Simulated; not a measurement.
# Ca2Pt2N6, PBE: a self-consistent calculation at fixed positions

Program: an electronic-structure code (development build), plane waves with its own PAW datasets. The cell is a known structure type with other elements put in, at an estimated volume. It was generated, and needn't be a real material.

## Input

Lengths are in Å, energies in eV and positions fractional. Keys for the starting density, mixing and convergence are left out.

```yaml
crystal:
  lattice:
    - [3.126799, 0.0, 0.0]
    - [1.5634, -4.961051, 0.0]
    - [0.0, 0.0, -7.352282]
  atoms:
    - { symbol: Ca, position: [0.25, 0.5, 0.75] }
    - { symbol: Ca, position: [0.75, 0.5, 0.25] }
    - { symbol: Pt, position: [0.0, 0.0, 0.0] }
    - { symbol: Pt, position: [0.0, 0.0, 0.5] }
    - { symbol: "N", position: [0.9253, 0.1494, 0.75] }
    - { symbol: "N", position: [0.0747, 0.8506, 0.25] }
    - { symbol: "N", position: [0.623, 0.754, 0.9549] }
    - { symbol: "N", position: [0.377, 0.246, 0.4549] }
    - { symbol: "N", position: [0.377, 0.246, 0.0451] }
    - { symbol: "N", position: [0.623, 0.754, 0.5451] }
kpoints:
  mp_grid: { grid: [6, 4, 3], shift: [0.0, 0.0, 0.5] }
magnetization:
  spin_polarized: false
scf:
  occupations: { method: fermi_dirac, width: 0.011 }
  lower_state_search: "off"
hamiltonian:
  pseudopotentials: { kind: paw }
  xc: pbe
basis:
  ecutwfc: 420
```

## Result

- Free energy: -30977.8764 eV per cell, -3097.7876 eV per atom (its zero depends on the PAW datasets)
- Energy extrapolated to zero smearing: -30977.8763 eV per cell
- Valence electrons: 86
- k-points at the start of the run: 28
- Spin: not polarised

Electrons near each atom are the smooth valence density's integral over a sphere (radii in Å: Ca 1.40, Pt 1.40, N 1.02). The spheres may overlap, only waves up to 11 Å⁻¹ are summed, and the values aren't ionic charges.

| Atom | Electrons |
|---|---|
| Ca 1 | 8.74 |
| Ca 2 | 8.74 |
| Pt 3 | 17.80 |
| Pt 4 | 17.80 |
| N 5 | 4.88 |
| N 6 | 4.88 |
| N 7 | 4.83 |
| N 8 | 4.83 |
| N 9 | 4.83 |
| N 10 | 4.83 |

Long-wave Fourier components of the smooth valence density, as its integral over the cell times exp(-iG·r), in electrons:

| h k l | d, Å | Re | Im |
|---|---|---|---|
| 0 1 0 | 4.961 | 19.0 | 0.00 |
| 0 1 1 | 4.112 | 2.00 | 0.00 |
| 0 1 -1 | 4.112 | -2.00 | 0.00 |
| 0 0 2 | 3.676 | 17.0 | 0.00 |
| 1 1 0 | 2.982 | 17.5 | 0.00 |
| 1 0 0 | 2.982 | 17.5 | 0.00 |
| 0 1 2 | 2.954 | 28.4 | 0.00 |
| 0 1 -2 | 2.954 | 28.4 | 0.00 |
| 1 1 1 | 2.764 | -5.10 | 0.00 |
| 1 1 -1 | 2.764 | 5.10 | 0.00 |
| 1 0 1 | 2.764 | 5.11 | 0.00 |
| 1 0 -1 | 2.764 | -5.11 | 0.00 |
| 0 2 0 | 2.481 | 13.9 | 0.00 |
| 0 2 1 | 2.350 | 4.73 | 0.00 |

This state isn't known to be the ground state.
